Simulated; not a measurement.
# F4Cl4Sn4, r2SCAN: a self-consistent calculation at fixed positions

Program: an electronic-structure code (development build), plane waves with its own PAW datasets. The cell is a crystal's, with a point defect. It was generated, and needn't be a real material.

## Input

Lengths are in Å, energies in eV and positions fractional. Keys for the starting density, mixing and convergence are left out.

```yaml
crystal:
  lattice:
    - [6.090541, -0.234714, 0.049976]
    - [-0.167242, 4.419248, -0.007348]
    - [0.082689, -0.017063, 10.16148]
  atoms:
    - { symbol: F, position: [0.40141, 0.239795, 0.522181] }
    - { symbol: F, position: [0.095606, 0.782387, 0.025422] }
    - { symbol: Cl, position: [0.89447, 0.247917, 0.96666] }
    - { symbol: F, position: [0.600916, 0.72276, 0.488176] }
    - { symbol: Cl, position: [0.394222, 0.267645, 0.861302] }
    - { symbol: Cl, position: [0.09762, 0.763101, 0.351827] }
    - { symbol: Cl, position: [0.894702, 0.264495, 0.648101] }
    - { symbol: F, position: [0.618301, 0.734043, 0.131304] }
    - { symbol: Sn, position: [0.216966, 0.228819, 0.093099] }
    - { symbol: Sn, position: [0.279527, 0.751151, 0.602054] }
    - { symbol: Sn, position: [0.712953, 0.234879, 0.413583] }
    - { symbol: Sn, position: [0.782575, 0.73896, 0.923802] }
kpoints:
  mp_grid: { grid: [3, 4, 2], shift: [0.0, 0.0, 0.5] }
magnetization:
  spin_polarized: false
scf:
  occupations: { method: gaussian, width: 0.2089 }
  lower_state_search: "off"
hamiltonian:
  pseudopotentials: { kind: paw }
  xc: r2scan
basis:
  ecutwfc: 500
```

## Result

- Free energy: -31734.4742 eV per cell, -2644.5395 eV per atom (its zero depends on the PAW datasets)
- Energy extrapolated to zero smearing: -31734.4742 eV per cell
- Valence electrons: 112
- k-points at the start of the run: 12
- Spin: not polarised

Electrons near each atom are the smooth valence density's integral over a sphere (radii in Å: F 0.96, Cl 1.28, Sn 1.40). The spheres may overlap, only waves up to 11 Å⁻¹ are summed, and the values aren't ionic charges.

| Atom | Electrons |
|---|---|
| F 1 | 6.73 |
| F 2 | 6.77 |
| Cl 3 | 6.54 |
| F 4 | 6.71 |
| Cl 5 | 6.23 |
| Cl 6 | 6.17 |
| Cl 7 | 6.20 |
| F 8 | 6.65 |
| Sn 9 | 12.07 |
| Sn 10 | 11.84 |
| Sn 11 | 11.90 |
| Sn 12 | 12.24 |

Long-wave Fourier components of the smooth valence density, as the integral over the cell of the density times exp(-iG·r), in electrons:

| h k l | d, Å | Re | Im |
|---|---|---|---|
| 0 0 1 | 10.160 | 1.42 | 0.54 |
| 1 0 0 | 6.077 | -0.80 | 1.00 |
| 1 0 1 | 5.253 | 17.2 | 0.00 |
| 1 0 -1 | 5.178 | 15.0 | 0.71 |
| 0 0 2 | 5.080 | 37.7 | -3.53 |
| 0 1 0 | 4.410 | 1.07 | 2.44 |
| 0 1 -1 | 4.049 | 2.61 | 5.68 |
| 0 1 1 | 4.042 | -1.01 | 1.40 |
| 1 0 2 | 3.929 | -27.7 | 4.12 |
| 1 0 -2 | 3.867 | 22.9 | 1.91 |
| 1 -1 0 | 3.706 | 4.85 | -4.09 |
| 1 -1 1 | 3.495 | 25.1 | -5.16 |
| 1 -1 -1 | 3.468 | 26.6 | 1.35 |
| 1 1 0 | 3.446 | -0.49 | -1.99 |

This state isn't known to be the ground state.
